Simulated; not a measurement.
# V4O6, r2SCAN: a self-consistent calculation at fixed positions

Program: an electronic-structure code (development build), plane waves with its own PAW datasets. The cell is strained, with displaced atoms. It was generated, and needn't be a real material.

## Input

Lengths are in Å, energies in eV and positions fractional. Keys for the starting density, mixing and convergence are left out.

```yaml
crystal:
  lattice:
    - [5.35389367, -0.01186109, 0.08021883]
    - [3.150959, 4.36309953, -0.04184412]
    - [3.21710295, 1.5323369, 4.16055199]
  atoms:
    - { symbol: V, position: [0.1187935, 0.08798087, 0.09076633] }
    - { symbol: V, position: [0.40380858, 0.3887935, 0.40110347] }
    - { symbol: V, position: [0.88786612, 0.91043106, 0.91950177] }
    - { symbol: V, position: [0.60486947, 0.60026303, 0.58094896] }
    - { symbol: O, position: [0.70791286, 0.81287259, 0.23148407] }
    - { symbol: O, position: [0.25025406, 0.70862513, 0.80518261] }
    - { symbol: O, position: [0.80739155, 0.25466854, 0.70868631] }
    - { symbol: O, position: [0.27753096, 0.23220527, 0.72620389] }
    - { symbol: O, position: [0.7442773, 0.30486937, 0.20382055] }
    - { symbol: O, position: [0.21041273, 0.75251331, 0.28319292] }
kpoints:
  mp_grid: { grid: [5, 5, 4], shift: [0.5, 0.0, 0.5] }
magnetization:
  spin_polarized: false
scf:
  occupations: { method: gaussian, width: 0.0439 }
  lower_state_search: "off"
hamiltonian:
  pseudopotentials: { kind: paw }
  xc: r2scan
basis:
  ecutwfc: 500
```

## Result

- Free energy: -15049.7746 eV per cell, -1504.9775 eV per atom (its zero depends on the PAW datasets)
- Energy extrapolated to zero smearing: -15049.7714 eV per cell
- Valence electrons: 88
- k-points at the start of the run: 50
- Spin: not polarised

Electrons near each atom are the smooth valence density's integral over a sphere (radii in Å: V 1.40, O 0.95). The spheres may overlap, only waves up to 11 Å⁻¹ are summed, and the values aren't ionic charges.

| Atom | Electrons |
|---|---|
| V 1 | 17.30 |
| V 2 | 18.53 |
| V 3 | 18.57 |
| V 4 | 17.36 |
| O 5 | 7.01 |
| O 6 | 6.55 |
| O 7 | 6.53 |
| O 8 | 6.80 |
| O 9 | 6.68 |
| O 10 | 6.58 |

Long-wave Fourier components of the smooth valence density, as the integral over the cell of the density times exp(-iG·r), in electrons:

| h k l | d, Å | Re | Im |
|---|---|---|---|
| 1 1 1 | 4.589 | 2.52 | 0.57 |
| 0 0 1 | 4.142 | 0.98 | -1.62 |
| 0 1 0 | 4.124 | 0.64 | -0.70 |
| 1 0 0 | 3.984 | -0.50 | -0.16 |
| 1 0 1 | 3.708 | 21.9 | 1.84 |
| 1 1 0 | 3.614 | 19.6 | -0.05 |
| 0 1 1 | 3.574 | 24.2 | 1.00 |
| 1 1 2 | 2.722 | -30.6 | 1.80 |
| 1 2 1 | 2.674 | -31.1 | 0.28 |
| 2 1 1 | 2.647 | -32.1 | 0.32 |
| 0 1 -1 | 2.533 | 21.0 | 2.61 |
| 1 -1 0 | 2.447 | 20.8 | -0.13 |
| 1 0 -1 | 2.427 | 20.2 | -1.24 |
| 2 1 2 | 2.346 | 0.53 | 2.31 |

This state isn't known to be the ground state.
